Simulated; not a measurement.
# V2Ge6, r2SCAN: a self-consistent calculation at fixed positions

Program: an electronic-structure code (development build), plane waves with its own PAW datasets. The cell is a known structure type with other elements put in, then strained and with its atoms displaced. It was generated, and needn't be a real material.

## Input

Lengths are in Å, energies in eV and positions fractional. Keys for the starting density, mixing and convergence are left out.

```yaml
crystal:
  lattice:
    - [2.735076, 4.704766, 0.000799]
    - [-2.639323, 4.649483, 0.07826]
    - [-2.745712, 1.57528, 5.155066]
  atoms:
    - { symbol: V, position: [0.330574, 0.330771, 0.001716] }
    - { symbol: V, position: [0.660478, 0.665967, 0.999883] }
    - { symbol: Ge, position: [0.065294, 0.196733, 0.222982] }
    - { symbol: Ge, position: [0.741154, 0.842208, 0.232266] }
    - { symbol: Ge, position: [0.407663, 0.508162, 0.243349] }
    - { symbol: Ge, position: [0.914099, 0.811502, 0.773294] }
    - { symbol: Ge, position: [0.260479, 0.16087, 0.773785] }
    - { symbol: Ge, position: [0.585108, 0.489646, 0.759654] }
kpoints:
  mp_grid: { grid: [4, 5, 4], shift: [0.0, 0.0, 0.5] }
magnetization:
  spin_polarized: false
scf:
  occupations: { method: cold, width: 0.112 }
  lower_state_search: "off"
hamiltonian:
  pseudopotentials: { kind: paw }
  xc: r2scan
basis:
  ecutwfc: 500
```

## Result

- Free energy: -31639.3702 eV per cell, -3954.9213 eV per atom (its zero depends on the PAW datasets)
- Energy extrapolated to zero smearing: -31639.3697 eV per cell
- Valence electrons: 110
- k-points at the start of the run: 40
- Spin: not polarised

Electrons near each atom are the smooth valence density's integral over a sphere (radii in Å: V 1.40, Ge 1.40). The spheres may overlap, only waves up to 11 Å⁻¹ are summed, and the values aren't ionic charges.

| Atom | Electrons |
|---|---|
| V 1 | 14.07 |
| V 2 | 14.11 |
| Ge 3 | 13.53 |
| Ge 4 | 13.41 |
| Ge 5 | 13.29 |
| Ge 6 | 13.47 |
| Ge 7 | 13.51 |
| Ge 8 | 13.30 |

Long-wave Fourier components of the smooth valence density, as its integral over the cell times exp(-iG·r), in electrons:

| h k l | d, Å | Re | Im |
|---|---|---|---|
| 0 0 1 | 5.101 | 30.3 | -0.14 |
| 1 0 0 | 4.472 | -11.3 | 0.58 |
| 0 1 1 | 4.462 | -9.61 | -0.37 |
| 1 1 0 | 4.450 | -13.1 | 0.39 |
| 1 0 -1 | 4.036 | -8.55 | 0.40 |
| 1 1 1 | 4.021 | -12.4 | -1.51 |
| 0 1 0 | 3.895 | -12.3 | -0.57 |
| 0 1 2 | 2.996 | -7.30 | 0.08 |
| 1 0 1 | 2.943 | -6.74 | -1.26 |
| 1 1 -1 | 2.936 | -9.71 | -0.24 |
| 2 1 0 | 2.721 | -11.0 | -0.30 |
| 1 -1 -1 | 2.686 | -12.5 | -0.88 |
| 1 2 1 | 2.672 | -10.4 | 0.74 |
| 1 0 -2 | 2.585 | -7.60 | -0.25 |

This state isn't known to be the ground state.
